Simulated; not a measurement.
# GeF6Rb2, PBE: a self-consistent calculation at fixed positions

Program: an electronic-structure code (development build), plane waves with its own PAW datasets. The cell is a known structure type with other elements put in, at an estimated volume. It was generated, and needn't be a real material.

## Input

Lengths are in Å, energies in eV and positions fractional. Keys for the starting density, mixing and convergence are left out.

```yaml
crystal:
  lattice:
    - [3.022788, 5.235618, 0.0]
    - [-3.022788, 5.235618, 0.0]
    - [0.0, 0.0, 4.759405]
  atoms:
    - { symbol: Ge, position: [0.0, 0.0, 0.0] }
    - { symbol: F, position: [0.3151, 0.8425, 0.2231] }
    - { symbol: F, position: [0.8424, 0.3151, 0.2231] }
    - { symbol: F, position: [0.8425, 0.8424, 0.2231] }
    - { symbol: F, position: [0.1576, 0.1575, 0.7769] }
    - { symbol: F, position: [0.1575, 0.6849, 0.7769] }
    - { symbol: F, position: [0.6849, 0.1576, 0.7769] }
    - { symbol: Rb, position: [0.3333, 0.3334, 0.2971] }
    - { symbol: Rb, position: [0.6667, 0.6666, 0.7029] }
kpoints:
  mp_grid: { grid: [4, 4, 4], shift: [0.0, 0.0, 0.5] }
magnetization:
  spin_polarized: false
scf:
  occupations: { method: fermi_dirac }
  lower_state_search: "off"
hamiltonian:
  pseudopotentials: { kind: paw }
  xc: pbe
basis:
  ecutwfc: 420
```

## Result

- Free energy: -15687.0685 eV per cell, -1743.0076 eV per atom (its zero depends on the PAW datasets)
- Energy extrapolated to zero smearing: -15687.0685 eV per cell
- Valence electrons: 74
- k-points at the start of the run: 20
- Spin: not polarised

Electrons near each atom are the smooth valence density's integral over a sphere (radii in Å: Ge 1.40, F 0.96, Rb 1.40). The spheres may overlap, only waves up to 11 Å⁻¹ are summed, and the values aren't ionic charges.

| Atom | Electrons |
|---|---|
| Ge 1 | 13.44 |
| F 2 | 6.66 |
| F 3 | 6.67 |
| F 4 | 6.66 |
| F 5 | 6.66 |
| F 6 | 6.67 |
| F 7 | 6.66 |
| Rb 8 | 7.48 |
| Rb 9 | 7.48 |

Long-wave Fourier components of the smooth valence density, as its integral over the cell times exp(-iG·r), in electrons:

| h k l | d, Å | Re | Im |
|---|---|---|---|
| 0 1 0 | 5.236 | 14.2 | 0.00 |
| 1 0 0 | 5.236 | 14.2 | 0.00 |
| 1 1 0 | 5.236 | 14.2 | 0.00 |
| 0 0 1 | 4.759 | 14.2 | 0.00 |
| 0 1 1 | 3.522 | 13.4 | 0.00 |
| 0 1 -1 | 3.522 | 12.5 | 0.00 |
| 1 0 1 | 3.522 | 13.4 | 0.00 |
| 1 0 -1 | 3.522 | 12.5 | 0.00 |
| 1 1 1 | 3.522 | 12.5 | 0.00 |
| 1 1 -1 | 3.522 | 13.4 | 0.00 |
| 1 2 0 | 3.023 | 7.12 | -0.01 |
| 1 -1 0 | 3.023 | 7.12 | -0.01 |
| 2 1 0 | 3.023 | 7.12 | 0.01 |
| 0 2 0 | 2.618 | -9.65 | 0.00 |

This state isn't known to be the ground state.
